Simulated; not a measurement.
# AlSi2H2, a composed functional: a self-consistent calculation at fixed positions

Program: an electronic-structure code (development build), plane waves with its own PAW datasets. The cell is a known structure type with other elements put in, then strained and with its atoms displaced. It was generated, and needn't be a real material.

## Input

Lengths are in Å, energies in eV and positions fractional. Keys for the starting density, mixing and convergence are left out.

```yaml
crystal:
  lattice:
    - [0.010269, 3.645339, -0.055156]
    - [3.927909, 0.010269, 0.011317]
    - [1.956155, 1.890841, -4.31306]
  atoms:
    - { symbol: Al, position: [0.982248, 0.989186, 0.022237] }
    - { symbol: Si, position: [0.370832, 0.37699, 0.250344] }
    - { symbol: Si, position: [0.600076, 0.612828, 0.756357] }
    - { symbol: H, position: [0.749264, 0.241782, 0.49063] }
    - { symbol: H, position: [0.224449, 0.777345, 0.494369] }
kpoints:
  mp_grid: { grid: [5, 5, 4], shift: [0.0, 0.5, 0.0] }
magnetization:
  spin_polarized: false
scf:
  occupations: { method: methfessel_paxton, width: 0.0659 }
  lower_state_search: "off"
hamiltonian:
  pseudopotentials: { kind: paw }
  xc: { exchange: { slater: 0.54, rpbe: 0.46 }, correlation: pbe }
basis:
  ecutwfc: 420
```

## Result

- Free energy: -1776.0986 eV per cell, -355.2197 eV per atom (its zero depends on the PAW datasets)
- Energy extrapolated to zero smearing: -1776.0985 eV per cell
- Valence electrons: 13
- k-points at the start of the run: 51
- Spin: not polarised

Electrons near each atom are the smooth valence density's integral over a sphere (radii in Å: Al 1.40, Si 1.40, H 0.66). The spheres may overlap, only waves up to 11 Å⁻¹ are summed, and the values aren't ionic charges.

| Atom | Electrons |
|---|---|
| Al 1 | 1.83 |
| Si 2 | 3.38 |
| Si 3 | 3.32 |
| H 4 | 0.53 |
| H 5 | 0.53 |

Long-wave Fourier components of the smooth valence density, as its integral over the cell times exp(-iG·r), in electrons:

| h k l | d, Å | Re | Im |
|---|---|---|---|
| 0 0 1 | 4.290 | -0.15 | -0.26 |
| 0 1 0 | 3.579 | -1.39 | -0.03 |
| 0 1 1 | 3.563 | -1.56 | -0.08 |
| 1 0 1 | 3.391 | -1.32 | -0.17 |
| 1 0 0 | 3.319 | -1.30 | -0.11 |
| 1 1 1 | 2.679 | 0.41 | 0.07 |
| 1 -1 0 | 2.664 | 0.43 | -0.07 |
| 0 1 -1 | 2.319 | 0.17 | 0.01 |
| 0 1 2 | 2.305 | 0.41 | 0.01 |
| 1 1 2 | 2.291 | 0.95 | 0.11 |
| 1 -1 1 | 2.290 | 0.94 | 0.18 |
| 1 0 2 | 2.283 | 0.31 | 0.03 |
| 1 1 0 | 2.254 | 0.96 | 0.03 |
| 1 -1 -1 | 2.237 | 0.92 | 0.08 |

This state isn't known to be the ground state.
